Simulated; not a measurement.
# In2Ce4Ge4, PBE: a self-consistent calculation at fixed positions

Program: an electronic-structure code (development build), plane waves with its own PAW datasets. The cell matches entry 1536963 of the Crystallography Open Database, at 1.015 times its volume per atom.

## Input

Lengths are in Å, energies in eV and positions fractional. Keys for the starting density, mixing and convergence are left out.

```yaml
crystal:
  lattice:
    - [7.60162793, 0.0, 0.0]
    - [0.0, 7.60162793, 0.0]
    - [0.0, 0.0, 4.40337591]
  atoms:
    - { symbol: In, position: [0.0, 0.0, 0.0] }
    - { symbol: In, position: [0.5, 0.5, 0.0] }
    - { symbol: Ce, position: [0.17965, 0.67965, 0.5], spin: 1.0 }
    - { symbol: Ce, position: [0.32035, 0.17965, 0.5], spin: -1.0 }
    - { symbol: Ce, position: [0.82035, 0.32035, 0.5], spin: 1.0 }
    - { symbol: Ce, position: [0.67965, 0.82035, 0.5], spin: -1.0 }
    - { symbol: Ge, position: [0.38192, 0.88192, 0.0] }
    - { symbol: Ge, position: [0.11808, 0.38192, 0.0] }
    - { symbol: Ge, position: [0.61808, 0.11808, 0.0] }
    - { symbol: Ge, position: [0.88192, 0.61808, 0.0] }
kpoints:
  mp_grid: { grid: [3, 3, 4], shift: [0.0, 0.0, 0.5] }
magnetization:
  spin_polarized: true
scf:
  occupations: { method: fermi_dirac, width: 0.0288 }
hamiltonian:
  pseudopotentials: { kind: paw }
  xc: pbe
basis:
  ecutwfc: 420
```

## Result

- Free energy: -54684.4784 eV per cell, -5468.4478 eV per atom (its zero depends on the PAW datasets)
- Energy extrapolated to zero smearing: -54684.4434 eV per cell
- Valence electrons: 130
- k-points at the start of the run: 8
- Spin: collinear
- Total spin moment of the cell: about -3.1 μB

Electrons near each atom are the smooth valence density's integral over a sphere (radii in Å: In 1.40, Ce 1.40, Ge 1.40). The spheres may overlap, only waves up to 11 Å⁻¹ are summed, and the values aren't ionic charges. The spin moments are the program's own, from other spheres that don't overlap.

| Atom | Electrons | Spin moment, μB |
|---|---|---|
| In 1 | 11.46 | -0.01 |
| In 2 | 11.46 | -0.01 |
| Ce 3 | 9.34 | -0.71 |
| Ce 4 | 9.34 | -0.70 |
| Ce 5 | 9.34 | -0.71 |
| Ce 6 | 9.34 | -0.70 |
| Ge 7 | 13.02 | 0.01 |
| Ge 8 | 13.02 | 0.01 |
| Ge 9 | 13.02 | 0.01 |
| Ge 10 | 13.02 | 0.01 |

Long-wave Fourier components of the smooth valence density, as its integral over the cell times exp(-iG·r), in electrons:

| h k l | d, Å | Re | Im |
|---|---|---|---|
| 1 1 0 | 5.375 | -11.6 | 0.00 |
| 1 -1 0 | 5.375 | -11.6 | 0.00 |
| 0 0 1 | 4.403 | 36.3 | 0.00 |
| 0 2 0 | 3.801 | 5.77 | 0.00 |
| 2 0 0 | 3.801 | 5.77 | 0.00 |
| 1 1 1 | 3.406 | -1.72 | 0.00 |
| 1 1 -1 | 3.406 | -1.72 | 0.00 |
| 1 -1 1 | 3.406 | -1.73 | 0.00 |
| 1 -1 -1 | 3.406 | -1.73 | 0.00 |
| 1 2 0 | 3.400 | 12.6 | 0.00 |
| 1 -2 0 | 3.400 | -12.6 | 0.00 |
| 2 1 0 | 3.400 | -12.6 | 0.00 |
| 2 -1 0 | 3.400 | 12.6 | 0.00 |
| 0 2 1 | 2.877 | 28.3 | 0.00 |

This state isn't known to be the ground state. An open f shell has many self-consistent states, and a run often ends in a higher one.
